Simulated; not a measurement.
# LuPb2, PBE: a self-consistent calculation at fixed positions

Program: an electronic-structure code (development build), plane waves with its own PAW datasets. The cell is strained, with displaced atoms. It was generated, and needn't be a real material.

## Input

Lengths are in Å, energies in eV and positions fractional. Keys for the starting density, mixing and convergence are left out.

```yaml
crystal:
  lattice:
    - [-0.031097, 3.756049, -0.004801]
    - [3.75353, -0.031097, -0.015202]
    - [1.888124, 1.870974, -6.661484]
  atoms:
    - { symbol: Lu, position: [0.872983, 0.988704, 0.991836] }
    - { symbol: Pb, position: [0.292479, 0.435959, 0.348484] }
    - { symbol: Pb, position: [0.637197, 0.571796, 0.668807] }
kpoints:
  mp_grid: { grid: [5, 5, 3], shift: [0.0, 0.5, 0.0] }
magnetization:
  spin_polarized: false
scf:
  occupations: { method: fermi_dirac }
  lower_state_search: "off"
hamiltonian:
  pseudopotentials: { kind: paw }
  xc: pbe
basis:
  ecutwfc: 420
```

## Result

- Free energy: -38545.0992 eV per cell, -12848.3664 eV per atom (its zero depends on the PAW datasets)
- Energy extrapolated to zero smearing: -38545.0586 eV per cell
- Valence electrons: 53
- k-points at the start of the run: 38
- Spin: not polarised

Electrons near each atom are the smooth valence density's integral over a sphere (radii in Å: Lu 1.40, Pb 1.40). The spheres may overlap, only waves up to 11 Å⁻¹ are summed, and the values aren't ionic charges.

| Atom | Electrons |
|---|---|
| Lu 1 | 22.74 |
| Pb 2 | 12.04 |
| Pb 3 | 12.07 |

Long-wave Fourier components of the smooth valence density, as its integral over the cell times exp(-iG·r), in electrons:

| h k l | d, Å | Re | Im |
|---|---|---|---|
| 0 0 1 | 6.651 | 9.74 | 1.87 |
| 0 1 1 | 3.620 | 21.1 | 2.10 |
| 1 0 1 | 3.617 | 3.68 | 12.7 |
| 1 0 0 | 3.612 | 4.95 | 11.6 |
| 0 1 0 | 3.604 | 2.62 | 1.73 |
| 0 0 2 | 3.326 | 11.0 | 2.64 |
| 0 1 2 | 2.876 | 27.3 | 1.44 |
| 1 0 2 | 2.870 | 24.4 | 14.7 |
| 1 0 -1 | 2.862 | 25.8 | 15.1 |
| 0 1 -1 | 2.853 | 28.3 | 0.69 |
| 1 -1 0 | 2.677 | 21.9 | 13.1 |
| 1 1 1 | 2.633 | 19.8 | 14.0 |
| 1 -1 -1 | 2.487 | 1.11 | 6.18 |
| 1 -1 1 | 2.480 | 11.8 | 10.8 |

This state isn't known to be the ground state.
